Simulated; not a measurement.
# CuCrS2, B3LYP: a self-consistent calculation at fixed positions

Program: an electronic-structure code (development build), plane waves with its own PAW datasets. The cell matches entry 9012112 of the Crystallography Open Database, at 1.033 times its volume per atom.

## Input

Lengths are in Å, energies in eV and positions fractional. Keys for the starting density, mixing and convergence are left out.

```yaml
crystal:
  lattice:
    - [1.755463, 3.040547, 0.0]
    - [-1.755463, 3.040547, 0.0]
    - [0.0, -2.027032, 6.273454]
  atoms:
    - { symbol: Cu, position: [0.1475, 0.1475, 0.4425] }
    - { symbol: Cr, position: [0.0, 0.0, 0.0] }
    - { symbol: S, position: [0.2661, 0.2661, 0.7983] }
    - { symbol: S, position: [0.7417, 0.7417, 0.2251] }
kpoints:
  mp_grid: { grid: [4, 4, 2], shift: [0, 0, 0] }
magnetization:
  spin_polarized: false
scf:
  occupations: { method: fermi_dirac, width: 0.1016 }
hamiltonian:
  pseudopotentials: { kind: paw }
  xc: b3lyp
basis:
  ecutwfc: 420
```

## Result

The hybrid ran on the mesh above. Its free energy and density were then corrected to a 6×6×3 mesh, by adding the change that a BLYP run showed between the two meshes.

- Free energy: -11829.4531 eV per cell, -2957.3633 eV per atom (its zero depends on the PAW datasets)
- Valence electrons: 45
- k-points at the start of the run: 14
- Spin: not polarised

Electrons near each atom are the smooth valence density's integral over a sphere (radii in Å: Cu 1.40, Cr 1.40, S 1.32). The spheres may overlap, only waves up to 11 Å⁻¹ are summed, and the values aren't ionic charges.

| Atom | Electrons |
|---|---|
| Cu 1 | 18.58 |
| Cr 2 | 13.38 |
| S 3 | 5.51 |
| S 4 | 5.52 |

Long-wave Fourier components of the smooth valence density, as its integral over the cell times exp(-iG·r), in electrons:

| h k l | d, Å | Re | Im |
|---|---|---|---|
| 0 0 1 | 6.274 | -1.77 | -6.39 |
| 0 0 2 | 3.137 | 15.7 | 10.6 |
| 1 1 -1 | 3.002 | 17.7 | 11.7 |
| 0 1 0 | 3.002 | 17.7 | -11.7 |
| 1 0 0 | 3.002 | 17.7 | -11.7 |
| 1 1 0 | 2.893 | 0.17 | -13.6 |
| 0 1 -1 | 2.893 | 0.19 | 13.6 |
| 1 0 -1 | 2.893 | 0.19 | 13.6 |
| 0 1 1 | 2.554 | 0.45 | 6.88 |
| 1 0 1 | 2.554 | 0.45 | 6.88 |
| 1 1 -2 | 2.554 | 0.51 | -6.87 |
| 0 1 -2 | 2.365 | 5.65 | -13.0 |
| 1 0 -2 | 2.365 | 5.65 | -13.0 |
| 1 1 1 | 2.365 | 5.57 | 13.0 |

This state isn't known to be the ground state.
